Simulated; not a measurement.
# GeTl2, r2SCAN: a self-consistent calculation at fixed positions

Program: an electronic-structure code (development build), plane waves with its own PAW datasets. The cell is a known structure type with other elements put in, at an estimated volume. It was generated, and needn't be a real material.

## Input

Lengths are in Å, energies in eV and positions fractional. Keys for the starting density, mixing and convergence are left out.

```yaml
crystal:
  lattice:
    - [1.842408, 3.191139, 0.0]
    - [-1.842408, 3.191139, 0.0]
    - [0.0, 0.0, 6.058086]
  atoms:
    - { symbol: Ge, position: [0.0, 0.0, 0.0] }
    - { symbol: Tl, position: [0.33333, 0.33334, 0.25] }
    - { symbol: Tl, position: [0.66667, 0.66666, 0.75] }
kpoints:
  mp_grid: { grid: [6, 6, 3], shift: [0.0, 0.0, 0.5] }
magnetization:
  spin_polarized: false
scf:
  occupations: { method: fermi_dirac, width: 0.1277 }
  lower_state_search: "off"
hamiltonian:
  pseudopotentials: { kind: paw }
  xc: r2scan
basis:
  ecutwfc: 500
```

## Result

- Free energy: -27217.9959 eV per cell, -9072.6653 eV per atom (its zero depends on the PAW datasets)
- Energy extrapolated to zero smearing: -27217.9554 eV per cell
- Valence electrons: 40
- k-points at the start of the run: 17
- Spin: not polarised

Electrons near each atom are the smooth valence density's integral over a sphere (radii in Å: Ge 1.40, Tl 1.40). The spheres may overlap, only waves up to 11 Å⁻¹ are summed, and the values aren't ionic charges.

| Atom | Electrons |
|---|---|
| Ge 1 | 13.33 |
| Tl 2 | 11.44 |
| Tl 3 | 11.44 |

Long-wave Fourier components of the smooth valence density, as its integral over the cell times exp(-iG·r), in electrons:

| h k l | d, Å | Re | Im |
|---|---|---|---|
| 0 0 1 | 6.058 | 12.5 | 0.00 |
| 0 1 0 | 3.191 | 2.66 | 0.00 |
| 1 0 0 | 3.191 | 2.66 | 0.00 |
| 1 1 0 | 3.191 | 2.66 | 0.00 |
| 0 0 2 | 3.029 | -4.15 | 0.00 |
| 0 1 1 | 2.823 | -1.83 | 0.00 |
| 0 1 -1 | 2.823 | 20.5 | 0.00 |
| 1 0 1 | 2.823 | -1.83 | 0.00 |
| 1 0 -1 | 2.823 | 20.5 | 0.00 |
| 1 1 1 | 2.823 | 20.5 | 0.00 |
| 1 1 -1 | 2.823 | -1.83 | 0.00 |
| 0 1 2 | 2.197 | 12.3 | 0.00 |
| 0 1 -2 | 2.197 | 12.4 | 0.00 |
| 1 0 2 | 2.197 | 12.3 | 0.00 |

This state isn't known to be the ground state.
